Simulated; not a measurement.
# F8Ag2Na2, PBEsol: a self-consistent calculation at fixed positions

Program: an electronic-structure code (development build), plane waves with its own PAW datasets. The cell is disordered. It was generated, and needn't be a real material.

## Input

Lengths are in Å, energies in eV and positions fractional. Keys for the starting density, mixing and convergence are left out.

```yaml
crystal:
  lattice:
    - [5.541565, 0.423105, -0.672044]
    - [-0.766391, 5.776891, -0.217869]
    - [0.361535, -0.868401, 5.669575]
  atoms:
    - { symbol: F, position: [0.047677, 0.638539, 0.345497] }
    - { symbol: F, position: [0.780106, 0.280595, 0.735074] }
    - { symbol: F, position: [0.100038, 0.244717, 0.043598] }
    - { symbol: F, position: [0.320944, 0.374737, 0.326247] }
    - { symbol: F, position: [0.326639, 0.041144, 0.735186] }
    - { symbol: F, position: [0.418695, 0.166845, 0.069438] }
    - { symbol: F, position: [0.613772, 0.253785, 0.379738] }
    - { symbol: F, position: [0.668902, 0.529755, 0.603761] }
    - { symbol: Ag, position: [0.805258, 0.905663, 0.877694] }
    - { symbol: Ag, position: [0.012015, 0.087367, 0.403574] }
    - { symbol: Na, position: [0.492984, 0.800832, 0.325985] }
    - { symbol: Na, position: [0.241266, 0.556518, 0.770174] }
kpoints:
  mp_grid: { grid: [3, 3, 3], shift: [0.0, 0.5, 0.5] }
magnetization:
  spin_polarized: false
scf:
  occupations: { method: fermi_dirac }
  lower_state_search: "off"
hamiltonian:
  pseudopotentials: { kind: paw }
  xc: pbesol
basis:
  ecutwfc: 420
```

## Result

- Free energy: -24383.8849 eV per cell, -2031.9904 eV per atom (its zero depends on the PAW datasets)
- Energy extrapolated to zero smearing: -24383.7418 eV per cell
- Valence electrons: 112
- k-points at the start of the run: 14
- Spin: not polarised

Electrons near each atom are the smooth valence density's integral over a sphere (radii in Å: F 0.96, Ag 1.40, Na 1.40). The spheres may overlap, only waves up to 11 Å⁻¹ are summed, and the values aren't ionic charges.

| Atom | Electrons |
|---|---|
| F 1 | 6.54 |
| F 2 | 6.51 |
| F 3 | 6.51 |
| F 4 | 6.51 |
| F 5 | 6.53 |
| F 6 | 6.45 |
| F 7 | 6.49 |
| F 8 | 6.53 |
| Ag 9 | 17.70 |
| Ag 10 | 17.71 |
| Na 11 | 8.13 |
| Na 12 | 8.09 |

Long-wave Fourier components of the smooth valence density, as the integral over the cell of the density times exp(-iG·r), in electrons:

| h k l | d, Å | Re | Im |
|---|---|---|---|
| 0 1 0 | 5.708 | 16.1 | -14.4 |
| 0 0 1 | 5.619 | -10.2 | -0.23 |
| 1 0 0 | 5.574 | 8.01 | 1.91 |
| 0 1 -1 | 4.474 | 16.2 | 2.90 |
| 1 -1 0 | 4.125 | 16.6 | 11.2 |
| 1 0 -1 | 4.123 | 11.7 | 0.79 |
| 1 1 0 | 3.864 | 3.02 | 6.87 |
| 1 0 1 | 3.809 | -13.9 | 0.33 |
| 0 1 1 | 3.657 | 0.68 | 1.44 |
| 1 1 -1 | 3.509 | -15.8 | 13.2 |
| 1 -1 1 | 3.469 | 3.27 | 2.18 |
| 1 -1 -1 | 3.197 | 2.02 | 9.15 |
| 1 1 1 | 2.935 | -22.6 | 14.7 |
| 0 2 0 | 2.854 | 0.65 | -7.14 |

This state isn't known to be the ground state.
